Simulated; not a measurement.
# Ru8Ge8Nd4, PBE: a self-consistent calculation at fixed positions

Program: an electronic-structure code (development build), plane waves with its own PAW datasets. The cell is strained, with displaced atoms. It was generated, and needn't be a real material.

## Input

Lengths are in Å, energies in eV and positions fractional. Keys for the starting density, mixing and convergence are left out.

```yaml
crystal:
  lattice:
    - [-2.08145, 2.018213, 4.720368]
    - [6.336637, 1.949089, 4.789776]
    - [2.012326, 6.180326, -4.804139]
  atoms:
    - { symbol: Ru, position: [0.995866, 0.118148, 0.626583] }
    - { symbol: Ru, position: [0.499285, 0.624129, 0.61094] }
    - { symbol: Ru, position: [0.496682, 0.114484, 0.137581] }
    - { symbol: Ru, position: [0.019893, 0.619678, 0.136934] }
    - { symbol: Ru, position: [0.976252, 0.373022, 0.870032] }
    - { symbol: Ru, position: [0.509752, 0.875833, 0.884629] }
    - { symbol: Ru, position: [0.468549, 0.386417, 0.362356] }
    - { symbol: Ru, position: [0.024151, 0.863595, 0.384569] }
    - { symbol: Ge, position: [0.899607, 0.182272, 0.310299] }
    - { symbol: Ge, position: [0.350629, 0.693667, 0.292376] }
    - { symbol: Ge, position: [0.37126, 0.194819, 0.808098] }
    - { symbol: Ge, position: [0.878737, 0.660627, 0.82705] }
    - { symbol: Ge, position: [0.127404, 0.299184, 0.210173] }
    - { symbol: Ge, position: [0.612221, 0.808353, 0.190573] }
    - { symbol: Ge, position: [0.644643, 0.302499, 0.697526] }
    - { symbol: Ge, position: [0.124327, 0.816252, 0.69667] }
    - { symbol: Nd, position: [0.997471, 0.991092, 0.993226] }
    - { symbol: Nd, position: [0.507792, 0.496309, 0.003779] }
    - { symbol: Nd, position: [0.516685, 0.991839, 0.509163] }
    - { symbol: Nd, position: [0.998631, 0.499958, 0.51435] }
kpoints:
  mp_grid: { grid: [4, 3, 3], shift: [0.5, 0.0, 0.0] }
magnetization:
  spin_polarized: false
scf:
  occupations: { method: fermi_dirac }
  lower_state_search: "off"
hamiltonian:
  pseudopotentials: { kind: paw }
  xc: pbe
basis:
  ecutwfc: 420
```

## Result

- Free energy: -110714.8509 eV per cell, -5535.7425 eV per atom (its zero depends on the PAW datasets)
- Energy extrapolated to zero smearing: -110713.8146 eV per cell
- Valence electrons: 296
- k-points at the start of the run: 18
- Spin: not polarised

Electrons near each atom are the smooth valence density's integral over a sphere (radii in Å: Ru 1.40, Ge 1.40, Nd 1.40). The spheres may overlap, only waves up to 11 Å⁻¹ are summed, and the values aren't ionic charges.

| Atom | Electrons |
|---|---|
| Ru 1 | 15.51 |
| Ru 2 | 15.45 |
| Ru 3 | 15.38 |
| Ru 4 | 15.70 |
| Ru 5 | 15.69 |
| Ru 6 | 15.45 |
| Ru 7 | 15.49 |
| Ru 8 | 15.50 |
| Ge 9 | 13.69 |
| Ge 10 | 14.21 |
| Ge 11 | 13.56 |
| Ge 12 | 13.84 |
| Ge 13 | 13.93 |
| Ge 14 | 13.70 |
| Ge 15 | 13.90 |
| Ge 16 | 13.67 |
| Nd 17 | 11.66 |
| Nd 18 | 11.64 |
| Nd 19 | 11.66 |
| Nd 20 | 11.64 |

Long-wave Fourier components of the smooth valence density, as the integral over the cell of the density times exp(-iG·r), in electrons:

| h k l | d, Å | Re | Im |
|---|---|---|---|
| 0 1 0 | 7.745 | -0.52 | 1.56 |
| 0 0 1 | 7.584 | 0.10 | -1.95 |
| 0 1 1 | 5.824 | 2.78 | 1.34 |
| 0 1 -1 | 5.087 | -4.06 | 0.50 |
| 1 0 -1 | 5.026 | 7.36 | 0.96 |
| 1 0 0 | 4.969 | 3.32 | -4.46 |
| 1 1 0 | 4.968 | 1.93 | -2.96 |
| 1 1 -1 | 4.757 | -59.6 | -2.68 |
| 0 2 0 | 3.872 | -24.4 | -1.57 |
| 1 -1 -1 | 3.825 | -33.0 | -0.47 |
| 0 0 2 | 3.792 | -34.3 | 1.14 |
| 1 1 1 | 3.736 | -23.2 | -0.52 |
| 1 0 -2 | 3.690 | -3.09 | 1.12 |
| 1 -1 0 | 3.680 | -4.31 | 1.92 |

This state isn't known to be the ground state. Spin polarisation was switched off, and a magnetic state may lie much lower.
